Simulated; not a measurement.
# Gd2S4, PBE: a self-consistent calculation at fixed positions

Program: an electronic-structure code (development build), plane waves with its own PAW datasets. The cell is a slab in vacuum. It was generated, and needn't be a real material.

## Input

Lengths are in Å, energies in eV and positions fractional. Keys for the starting density, mixing and convergence are left out.

```yaml
crystal:
  lattice:
    - [5.669065, 0.0, 0.0]
    - [2.827658, 4.919624, 0.0]
    - [0.0, 0.0, 16.844661]
  atoms:
    - { symbol: Gd, position: [0.278835, 0.260048, 0.234268] }
    - { symbol: Gd, position: [0.2644, 0.276259, 0.024346] }
    - { symbol: S, position: [0.768266, 0.751941, 0.123156] }
    - { symbol: S, position: [0.792146, 0.272907, 0.106204] }
    - { symbol: S, position: [0.281839, 0.807136, 0.113107] }
    - { symbol: S, position: [0.897764, 0.941581, 0.257969] }
kpoints:
  mp_grid: { grid: [4, 4, 1], shift: [0.5, 0.0, 0.0] }
magnetization:
  spin_polarized: false
scf:
  occupations: { method: fermi_dirac }
  lower_state_search: "off"
hamiltonian:
  pseudopotentials: { kind: paw }
  xc: pbe
basis:
  ecutwfc: 420
```

## Result

- Free energy: -22260.1477 eV per cell, -3710.0246 eV per atom (its zero depends on the PAW datasets)
- Energy extrapolated to zero smearing: -22259.2077 eV per cell
- Valence electrons: 60
- k-points at the start of the run: 8
- Spin: not polarised

Electrons near each atom are the smooth valence density's integral over a sphere (radii in Å: Gd 1.40, S 1.32). The spheres may overlap, only waves up to 11 Å⁻¹ are summed, and the values aren't ionic charges.

| Atom | Electrons |
|---|---|
| Gd 1 | 15.66 |
| Gd 2 | 15.76 |
| S 3 | 5.03 |
| S 4 | 5.06 |
| S 5 | 5.07 |
| S 6 | 5.08 |

Long-wave Fourier components of the smooth valence density, as its integral over the cell times exp(-iG·r), in electrons:

| h k l | d, Å | Re | Im |
|---|---|---|---|
| 0 0 1 | 16.845 | 32.0 | -37.7 |
| 0 0 2 | 8.422 | -3.65 | -23.9 |
| 0 0 3 | 5.615 | 2.02 | 0.25 |
| 0 1 0 | 4.920 | 2.11 | -22.0 |
| 1 0 0 | 4.915 | 0.69 | -20.6 |
| 1 1 0 | 4.909 | -21.2 | 7.20 |
| 0 1 1 | 4.722 | -13.1 | -15.8 |
| 0 1 -1 | 4.722 | 9.35 | -8.62 |
| 1 0 1 | 4.718 | -11.2 | -13.4 |
| 1 0 -1 | 4.718 | 9.05 | -10.6 |
| 1 1 1 | 4.713 | -6.37 | 12.0 |
| 1 1 -1 | 4.713 | -17.3 | -10.4 |
| 0 1 2 | 4.248 | -8.05 | -0.88 |
| 0 1 -2 | 4.248 | -1.92 | -1.67 |

This state isn't known to be the ground state.
